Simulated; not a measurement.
# Sc2Au2Si2, r2SCAN: a self-consistent calculation at fixed positions

Program: an electronic-structure code (development build), plane waves with its own PAW datasets. The cell matches entry 1510292 of the Crystallography Open Database, at 1.037 times its volume per atom.

## Input

Lengths are in Å, energies in eV and positions fractional. Keys for the starting density, mixing and convergence are left out.

```yaml
crystal:
  lattice:
    - [4.263634, 0.0, 0.0]
    - [-2.131817, 3.692417, 0.0]
    - [0.0, 0.0, 6.886397]
  atoms:
    - { symbol: Sc, position: [0.0, 0.0, 0.5] }
    - { symbol: Au, position: [0.6667, 0.3333, 0.2158] }
    - { symbol: Au, position: [0.6666, 0.3333, 0.7842] }
    - { symbol: Sc, position: [0.0, 0.0, 0.0] }
    - { symbol: Si, position: [0.3333, 0.6667, 0.297] }
    - { symbol: Si, position: [0.3334, 0.6667, 0.703] }
kpoints:
  mp_grid: { grid: [5, 5, 3], shift: [0.0, 0.0, 0.5] }
magnetization:
  spin_polarized: false
scf:
  occupations: { method: fermi_dirac, width: 0.0266 }
  lower_state_search: "off"
hamiltonian:
  pseudopotentials: { kind: paw }
  xc: r2scan
basis:
  ecutwfc: 500
```

## Result

- Free energy: -31891.1849 eV per cell, -5315.1975 eV per atom (its zero depends on the PAW datasets)
- Energy extrapolated to zero smearing: -31891.1822 eV per cell
- Valence electrons: 68
- k-points at the start of the run: 24
- Spin: not polarised

Electrons near each atom are the smooth valence density's integral over a sphere (radii in Å: Sc 1.40, Au 1.40, Si 1.40). The spheres may overlap, only waves up to 11 Å⁻¹ are summed, and the values aren't ionic charges.

| Atom | Electrons |
|---|---|
| Sc 1 | 9.52 |
| Au 2 | 18.12 |
| Au 3 | 18.12 |
| Sc 4 | 9.46 |
| Si 5 | 3.49 |
| Si 6 | 3.49 |

Long-wave Fourier components of the smooth valence density, as its integral over the cell times exp(-iG·r), in electrons:

| h k l | d, Å | Re | Im |
|---|---|---|---|
| 0 0 1 | 6.886 | 5.49 | 0.00 |
| 0 1 0 | 3.692 | -0.74 | -20.8 |
| 1 0 0 | 3.692 | -0.75 | 20.8 |
| 1 -1 0 | 3.692 | -0.75 | -20.8 |
| 0 0 2 | 3.443 | -12.2 | 0.00 |
| 0 1 1 | 3.254 | -2.29 | -5.34 |
| 0 1 -1 | 3.254 | -2.29 | -5.34 |
| 1 0 1 | 3.254 | -2.29 | 5.33 |
| 1 0 -1 | 3.254 | -2.30 | 5.34 |
| 1 -1 1 | 3.254 | -2.29 | -5.33 |
| 1 -1 -1 | 3.254 | -2.30 | -5.34 |
| 0 1 2 | 2.518 | 19.9 | 14.6 |
| 0 1 -2 | 2.518 | 19.9 | 14.6 |
| 1 0 2 | 2.518 | 19.9 | -14.6 |

This state isn't known to be the ground state.
